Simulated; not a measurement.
# Rb4Ga2As4, a composed functional: a self-consistent calculation at fixed positions

Program: an electronic-structure code (development build), plane waves with its own PAW datasets. The cell is a known structure type with other elements put in, at an estimated volume. It was generated, and needn't be a real material.

## Input

Lengths are in Å, energies in eV and positions fractional. Keys for the starting density, mixing and convergence are left out.

```yaml
crystal:
  lattice:
    - [0.0, 0.0, 6.791961]
    - [7.158764, -3.776948, 3.39598]
    - [7.158764, 3.776948, -3.39598]
  atoms:
    - { symbol: Rb, position: [0.34, 0.0129, 0.6929] }
    - { symbol: Rb, position: [0.66, 0.9871, 0.3071] }
    - { symbol: Rb, position: [0.16, 0.6929, 0.0129] }
    - { symbol: Rb, position: [0.84, 0.3071, 0.9871] }
    - { symbol: Ga, position: [0.25, 0.5, 0.5] }
    - { symbol: Ga, position: [0.75, 0.5, 0.5] }
    - { symbol: As, position: [0.3252, 0.773, 0.4234] }
    - { symbol: As, position: [0.6748, 0.227, 0.5766] }
    - { symbol: As, position: [0.1748, 0.4234, 0.773] }
    - { symbol: As, position: [0.8252, 0.5766, 0.227] }
kpoints:
  mp_grid: { grid: [4, 3, 3], shift: [0.5, 0.5, 0.5] }
magnetization:
  spin_polarized: false
scf:
  occupations: { method: fermi_dirac, width: 0.0425 }
  lower_state_search: "off"
hamiltonian:
  pseudopotentials: { kind: paw }
  xc: { exchange: { rpw86: 0.85, rpbe: 0.15 }, correlation: pbe }
basis:
  ecutwfc: 420
```

## Result

- Free energy: -40359.7293 eV per cell, -4035.9729 eV per atom (its zero depends on the PAW datasets)
- Energy extrapolated to zero smearing: -40359.6935 eV per cell
- Valence electrons: 122
- k-points at the start of the run: 12
- Spin: not polarised

Electrons near each atom are the smooth valence density's integral over a sphere (radii in Å: Rb 1.40, Ga 1.40, As 1.40). The spheres may overlap, only waves up to 11 Å⁻¹ are summed, and the values aren't ionic charges.

| Atom | Electrons |
|---|---|
| Rb 1 | 7.46 |
| Rb 2 | 7.46 |
| Rb 3 | 7.46 |
| Rb 4 | 7.46 |
| Ga 5 | 12.01 |
| Ga 6 | 12.01 |
| As 7 | 13.96 |
| As 8 | 13.96 |
| As 9 | 13.96 |
| As 10 | 13.96 |

Long-wave Fourier components of the smooth valence density, as its integral over the cell times exp(-iG·r), in electrons:

| h k l | d, Å | Re | Im |
|---|---|---|---|
| 0 1 1 | 7.159 | 34.2 | 0.00 |
| 0 0 1 | 6.681 | -34.7 | 0.00 |
| 0 1 0 | 6.681 | -34.7 | 0.00 |
| 1 1 1 | 4.127 | -21.9 | 0.00 |
| 1 2 0 | 4.127 | 21.9 | 0.00 |
| 1 -1 -1 | 4.127 | 21.9 | 0.00 |
| 1 0 -2 | 4.127 | -21.9 | 0.00 |
| 0 1 2 | 4.035 | -25.8 | 0.00 |
| 0 2 1 | 4.035 | -25.8 | 0.00 |
| 0 1 -1 | 3.777 | -16.0 | 0.00 |
| 0 2 2 | 3.579 | -32.5 | 0.00 |
| 2 1 -1 | 3.396 | 43.6 | 0.00 |
| 0 0 2 | 3.341 | 12.9 | 0.00 |
| 0 2 0 | 3.341 | 12.9 | 0.00 |

This state isn't known to be the ground state.
